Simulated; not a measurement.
# Mo2S4, revPBE: a self-consistent calculation at fixed positions

Program: an electronic-structure code (development build), plane waves with its own PAW datasets. The cell is a known structure type with other elements put in, at an estimated volume. It was generated, and needn't be a real material.

## Input

Lengths are in Å, energies in eV and positions fractional. Keys for the starting density, mixing and convergence are left out.

```yaml
crystal:
  lattice:
    - [3.22052095, 0.0, 0.0]
    - [-1.61026097, 2.78905369, 0.0]
    - [0.0, 0.0, 11.73310192]
  atoms:
    - { symbol: Mo, position: [0.0, 0.0, 0.25], spin: 2, spin_axis: [-0.64712, 0.6759, -0.35269] }
    - { symbol: Mo, position: [0.0, 0.0, 0.75], spin: 2, spin_axis: [0.75953, -0.55726, -0.33551] }
    - { symbol: S, position: [0.3333, 0.6667, 0.384] }
    - { symbol: S, position: [0.6666, 0.3333, 0.884] }
    - { symbol: S, position: [0.3333, 0.6667, 0.116] }
    - { symbol: S, position: [0.6667, 0.3334, 0.616] }
kpoints:
  mp_grid: { grid: [6, 6, 2], shift: [0.0, 0.0, 0.5] }
magnetization:
  noncollinear: true
  spin_orbit: false
scf:
  occupations: { method: methfessel_paxton, width: 0.0113 }
hamiltonian:
  pseudopotentials: { kind: paw }
  xc: revpbe
basis:
  ecutwfc: 420
```

## Result

- Free energy: -13545.0487 eV per cell, -2257.5081 eV per atom (its zero depends on the PAW datasets)
- Energy extrapolated to zero smearing: -13545.0487 eV per cell
- Valence electrons: 52
- k-points at the start of the run: 21
- Spin: spinor wavefunctions, with every site's spin moment under 0.01 μB

Electrons near each atom are the smooth valence density's integral over a sphere (radii in Å: Mo 1.40, S 1.32). The spheres may overlap, only waves up to 11 Å⁻¹ are summed, and the values aren't ionic charges.

| Atom | Electrons |
|---|---|
| Mo 1 | 12.82 |
| Mo 2 | 12.82 |
| S 3 | 5.44 |
| S 4 | 5.44 |
| S 5 | 5.44 |
| S 6 | 5.44 |

Long-wave Fourier components of the smooth valence density, as its integral over the cell times exp(-iG·r), in electrons:

| h k l | d, Å | Re | Im |
|---|---|---|---|
| 0 0 2 | 5.867 | -21.2 | 0.00 |
| 0 0 4 | 2.933 | 5.24 | 0.00 |
| 1 -1 0 | 2.789 | 9.63 | 0.00 |
| 0 1 0 | 2.789 | 9.63 | 0.00 |
| 1 0 0 | 2.789 | 9.63 | 0.00 |
| 1 -1 1 | 2.713 | 4.99 | 0.00 |
| 1 -1 -1 | 2.713 | -4.99 | 0.00 |
| 0 1 1 | 2.713 | 4.99 | 0.00 |
| 0 1 -1 | 2.713 | -4.99 | 0.00 |
| 1 0 1 | 2.713 | -4.99 | 0.00 |
| 1 0 -1 | 2.713 | 4.99 | 0.00 |
| 1 -1 2 | 2.519 | -12.8 | 0.00 |
| 1 -1 -2 | 2.519 | -12.8 | 0.00 |
| 0 1 2 | 2.519 | -12.8 | 0.00 |

This state isn't known to be the ground state.
